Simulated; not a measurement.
# Pt4Zr4P4, PBE: a self-consistent calculation at fixed positions

Program: an electronic-structure code (development build), plane waves with its own PAW datasets. The cell is a known structure type with other elements put in, then strained and with its atoms displaced. It was generated, and needn't be a real material.

## Input

Lengths are in Å, energies in eV and positions fractional. Keys for the starting density, mixing and convergence are left out.

```yaml
crystal:
  lattice:
    - [6.615888, -0.006633, 0.027381]
    - [-0.00396, 3.949733, -0.004986]
    - [0.031521, -0.009614, 7.55141]
  atoms:
    - { symbol: Pt, position: [0.118221, 0.266703, 0.080838] }
    - { symbol: Pt, position: [0.387511, 0.765167, 0.583362] }
    - { symbol: Pt, position: [0.662495, 0.23702, 0.46446] }
    - { symbol: Pt, position: [0.836998, 0.712931, 0.916025] }
    - { symbol: Zr, position: [0.010013, 0.234636, 0.711334] }
    - { symbol: Zr, position: [0.465112, 0.740328, 0.194955] }
    - { symbol: Zr, position: [0.490317, 0.220594, 0.818324] }
    - { symbol: Zr, position: [0.982262, 0.72305, 0.312597] }
    - { symbol: P, position: [0.294084, 0.20556, 0.36718] }
    - { symbol: P, position: [0.244662, 0.742199, 0.845461] }
    - { symbol: P, position: [0.736247, 0.284069, 0.099746] }
    - { symbol: P, position: [0.741076, 0.724203, 0.636608] }
kpoints:
  mp_grid: { grid: [3, 5, 3], shift: [0.0, 0.0, 0.5] }
magnetization:
  spin_polarized: false
scf:
  occupations: { method: fermi_dirac }
  lower_state_search: "off"
hamiltonian:
  pseudopotentials: { kind: paw }
  xc: pbe
basis:
  ecutwfc: 420
```

## Result

- Free energy: -69860.3107 eV per cell, -5821.6926 eV per atom (its zero depends on the PAW datasets)
- Energy extrapolated to zero smearing: -69860.1996 eV per cell
- Valence electrons: 140
- k-points at the start of the run: 23
- Spin: not polarised

Electrons near each atom are the smooth valence density's integral over a sphere (radii in Å: Pt 1.40, Zr 1.40, P 1.39). The spheres may overlap, only waves up to 11 Å⁻¹ are summed, and the values aren't ionic charges.

| Atom | Electrons |
|---|---|
| Pt 1 | 17.18 |
| Pt 2 | 17.48 |
| Pt 3 | 17.23 |
| Pt 4 | 17.44 |
| Zr 5 | 10.17 |
| Zr 6 | 10.12 |
| Zr 7 | 10.29 |
| Zr 8 | 9.99 |
| P 9 | 4.92 |
| P 10 | 5.21 |
| P 11 | 4.94 |
| P 12 | 5.42 |

Long-wave Fourier components of the smooth valence density, as its integral over the cell times exp(-iG·r), in electrons:

| h k l | d, Å | Re | Im |
|---|---|---|---|
| 0 0 1 | 7.551 | -0.08 | 6.13 |
| 1 0 0 | 6.616 | -1.81 | 3.89 |
| 1 0 1 | 4.997 | 18.0 | -6.17 |
| 1 0 -1 | 4.956 | 25.4 | 1.79 |
| 0 1 0 | 3.950 | -2.12 | -0.23 |
| 0 0 2 | 3.776 | 7.97 | -2.69 |
| 0 1 -1 | 3.503 | -3.83 | -3.30 |
| 0 1 1 | 3.496 | -7.30 | 1.33 |
| 1 -1 0 | 3.394 | -5.19 | 1.95 |
| 1 1 0 | 3.388 | -5.23 | -7.84 |
| 2 0 0 | 3.308 | 9.25 | 4.50 |
| 1 0 2 | 3.291 | -23.2 | 12.1 |
| 1 0 -2 | 3.268 | 16.0 | 5.13 |
| 1 -1 1 | 3.103 | 26.0 | 0.17 |

This state isn't known to be the ground state.
